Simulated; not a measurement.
# S4Ta2Sn2, PBE: a self-consistent calculation at fixed positions

Program: an electronic-structure code (development build), plane waves with its own PAW datasets. The cell is a known structure type with other elements put in, then strained and with its atoms displaced. It was generated, and needn't be a real material.

## Input

Lengths are in Å, energies in eV and positions fractional. Keys for the starting density, mixing and convergence are left out.

```yaml
crystal:
  lattice:
    - [3.405206, 0.002733, 0.005386]
    - [-1.700236, 2.951969, 0.000656]
    - [0.028144, 0.020206, 17.776242]
  atoms:
    - { symbol: S, position: [0.044649, 0.994555, 0.164411] }
    - { symbol: S, position: [0.007058, 0.030147, 0.665183] }
    - { symbol: S, position: [0.041273, 0.990972, 0.345612] }
    - { symbol: S, position: [0.016667, 0.973454, 0.841209] }
    - { symbol: Ta, position: [0.397623, 0.721233, 0.249391] }
    - { symbol: Ta, position: [0.618282, 0.330163, 0.74976] }
    - { symbol: Sn, position: [0.951817, 0.978603, 0.9958] }
    - { symbol: Sn, position: [0.951043, 0.986421, 0.501365] }
kpoints:
  mp_grid: { grid: [6, 6, 1], shift: [0.5, 0.5, 0.0] }
magnetization:
  spin_polarized: false
scf:
  occupations: { method: fermi_dirac }
  lower_state_search: "off"
hamiltonian:
  pseudopotentials: { kind: paw }
  xc: pbe
basis:
  ecutwfc: 420
```

## Result

- Free energy: -35527.1907 eV per cell, -4440.8988 eV per atom (its zero depends on the PAW datasets)
- Energy extrapolated to zero smearing: -35527.1386 eV per cell
- Valence electrons: 78
- k-points at the start of the run: 18
- Spin: not polarised

Electrons near each atom are the smooth valence density's integral over a sphere (radii in Å: S 1.32, Ta 1.40, Sn 1.40). The spheres may overlap, only waves up to 11 Å⁻¹ are summed, and the values aren't ionic charges.

| Atom | Electrons |
|---|---|
| S 1 | 5.51 |
| S 2 | 5.53 |
| S 3 | 5.38 |
| S 4 | 5.46 |
| Ta 5 | 11.18 |
| Ta 6 | 11.27 |
| Sn 7 | 12.05 |
| Sn 8 | 12.05 |

Long-wave Fourier components of the smooth valence density, as the integral over the cell of the density times exp(-iG·r), in electrons:

| h k l | d, Å | Re | Im |
|---|---|---|---|
| 0 0 1 | 17.776 | -0.09 | 0.58 |
| 0 0 2 | 8.888 | -7.35 | 0.82 |
| 0 0 3 | 5.925 | -0.17 | 0.76 |
| 0 0 4 | 4.444 | 29.2 | 1.99 |
| 0 0 5 | 3.555 | 0.40 | 1.78 |
| 0 0 6 | 2.963 | 13.2 | -0.96 |
| 0 1 0 | 2.953 | 21.6 | 2.60 |
| 1 0 0 | 2.952 | 15.3 | 3.51 |
| 1 -1 0 | 2.948 | 21.0 | 0.66 |
| 0 1 1 | 2.914 | 11.8 | -0.80 |
| 1 0 1 | 2.914 | -8.92 | 0.70 |
| 0 1 -1 | 2.912 | -12.0 | 2.50 |
| 1 0 -1 | 2.910 | 8.78 | -0.99 |
| 1 -1 1 | 2.909 | 10.6 | 0.86 |

This state isn't known to be the ground state.
